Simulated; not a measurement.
# Cu2Se2, PBE +U: a self-consistent calculation at fixed positions

Program: an electronic-structure code (development build), plane waves with its own PAW datasets. The cell is a known structure type with other elements put in, at an estimated volume. It was generated, and needn't be a real material.

## Input

Lengths are in Å, energies in eV and positions fractional. Keys for the starting density, mixing and convergence are left out.

```yaml
crystal:
  lattice:
    - [5.36894122, 2.68447061, 2.68447061]
    - [2.68447061, 5.36894122, 2.68447061]
    - [2.68447061, 2.68447061, 5.36894122]
  atoms:
    - { symbol: Cu, position: [0.0, 0.0, 0.0], spin: 1.0 }
    - { symbol: Cu, position: [0.5, 0.5, 0.5], spin: 1.0 }
    - { symbol: Se, position: [0.25, 0.25, 0.25] }
    - { symbol: Se, position: [0.75, 0.75, 0.75] }
kpoints:
  mp_grid: { grid: [6, 6, 6], shift: [0.5, 0.5, 0.5] }
magnetization:
  spin_polarized: true
scf:
  occupations: { method: fermi_dirac, width: 0.0713 }
hamiltonian:
  pseudopotentials: { kind: paw }
  xc: pbe
  hubbard:
    projectors: all-electron-ortho-atomic
    sites: [{ species: Cu, l: d, u_eff: 6.85 }]
basis:
  ecutwfc: 420
```

## Result

- Free energy: -24186.9123 eV per cell, -6046.7281 eV per atom (its zero depends on the PAW datasets)
- Energy extrapolated to zero smearing: -24186.8885 eV per cell
- Valence electrons: 70
- k-points at the start of the run: 28
- Spin: collinear, with every site's spin moment under 0.01 μB

Electrons near each atom are the smooth valence density's integral over a sphere (radii in Å: Cu 1.40, Se 1.40). The spheres may overlap, only waves up to 11 Å⁻¹ are summed, and the values aren't ionic charges.

| Atom | Electrons |
|---|---|
| Cu 1 | 18.40 |
| Cu 2 | 18.40 |
| Se 3 | 14.93 |
| Se 4 | 14.93 |

Long-wave Fourier components of the smooth valence density, as the integral over the cell of the density times exp(-iG·r), in electrons:

| h k l | d, Å | Re | Im |
|---|---|---|---|
| 0 1 1 | 3.100 | 7.50 | 0.00 |
| 1 0 1 | 3.100 | 7.50 | 0.00 |
| 1 1 0 | 3.100 | 7.50 | 0.00 |
| 2 2 2 | 3.100 | 7.46 | 0.00 |
| 1 1 2 | 2.684 | 47.6 | 0.00 |
| 1 2 1 | 2.684 | 47.6 | 0.00 |
| 2 1 1 | 2.684 | 47.6 | 0.00 |
| 0 1 -1 | 1.898 | 36.7 | 0.00 |
| 1 0 -1 | 1.898 | 36.7 | 0.00 |
| 1 -1 0 | 1.898 | 36.7 | 0.00 |
| 2 3 3 | 1.898 | 36.7 | 0.00 |
| 3 2 3 | 1.898 | 36.7 | 0.00 |
| 3 3 2 | 1.898 | 36.7 | 0.00 |
| 1 3 2 | 1.619 | 6.56 | 0.00 |

This state isn't known to be the ground state.
